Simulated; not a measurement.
# DyPb3, PBE: a self-consistent calculation at fixed positions

Program: an electronic-structure code (development build), plane waves with its own PAW datasets. The cell is strained, with displaced atoms. It was generated, and needn't be a real material.

## Input

Lengths are in Å, energies in eV and positions fractional. Keys for the starting density, mixing and convergence are left out.

```yaml
crystal:
  lattice:
    - [4.780796, 0.010607, -0.017902]
    - [0.010607, 4.768741, 0.007021]
    - [-0.017902, 0.007021, 4.778809]
  atoms:
    - { symbol: Dy, position: [0.006674, 0.967435, 0.017909] }
    - { symbol: Pb, position: [0.996769, 0.536737, 0.500368] }
    - { symbol: Pb, position: [0.478338, 0.956285, 0.567569] }
    - { symbol: Pb, position: [0.559159, 0.53499, 0.971531] }
kpoints:
  mp_grid: { grid: [4, 4, 4], shift: [0.5, 0.0, 0.5] }
magnetization:
  spin_polarized: false
scf:
  occupations: { method: fermi_dirac }
  lower_state_search: "off"
hamiltonian:
  pseudopotentials: { kind: paw }
  xc: pbe
basis:
  ecutwfc: 420
```

## Result

- Free energy: -46321.4831 eV per cell, -11580.3708 eV per atom (its zero depends on the PAW datasets)
- Energy extrapolated to zero smearing: -46321.0960 eV per cell
- Valence electrons: 62
- k-points at the start of the run: 32
- Spin: not polarised

Electrons near each atom are the smooth valence density's integral over a sphere (radii in Å: Dy 1.40, Pb 1.40). The spheres may overlap, only waves up to 11 Å⁻¹ are summed, and the values aren't ionic charges.

| Atom | Electrons |
|---|---|
| Dy 1 | 17.97 |
| Pb 2 | 12.14 |
| Pb 3 | 12.17 |
| Pb 4 | 12.18 |

Long-wave Fourier components of the smooth valence density, as its integral over the cell times exp(-iG·r), in electrons:

| h k l | d, Å | Re | Im |
|---|---|---|---|
| 1 0 0 | 4.781 | 6.36 | 1.96 |
| 0 0 1 | 4.779 | 6.23 | 4.47 |
| 0 1 0 | 4.769 | 5.35 | 10.9 |
| 1 0 -1 | 3.393 | 5.18 | 9.64 |
| 1 1 0 | 3.384 | 4.51 | -3.99 |
| 0 1 1 | 3.381 | 5.06 | 0.99 |
| 0 1 -1 | 3.370 | 6.94 | 0.26 |
| 1 -1 0 | 3.369 | 5.09 | -5.57 |
| 1 0 1 | 3.367 | 4.92 | -2.99 |
| 1 1 -1 | 2.766 | 27.6 | 2.16 |
| 1 -1 -1 | 2.763 | 31.4 | -0.20 |
| 1 1 1 | 2.757 | 31.6 | -3.63 |
| 1 -1 1 | 2.744 | 30.1 | -5.95 |
| 2 0 0 | 2.390 | 25.7 | -2.93 |

This state isn't known to be the ground state.
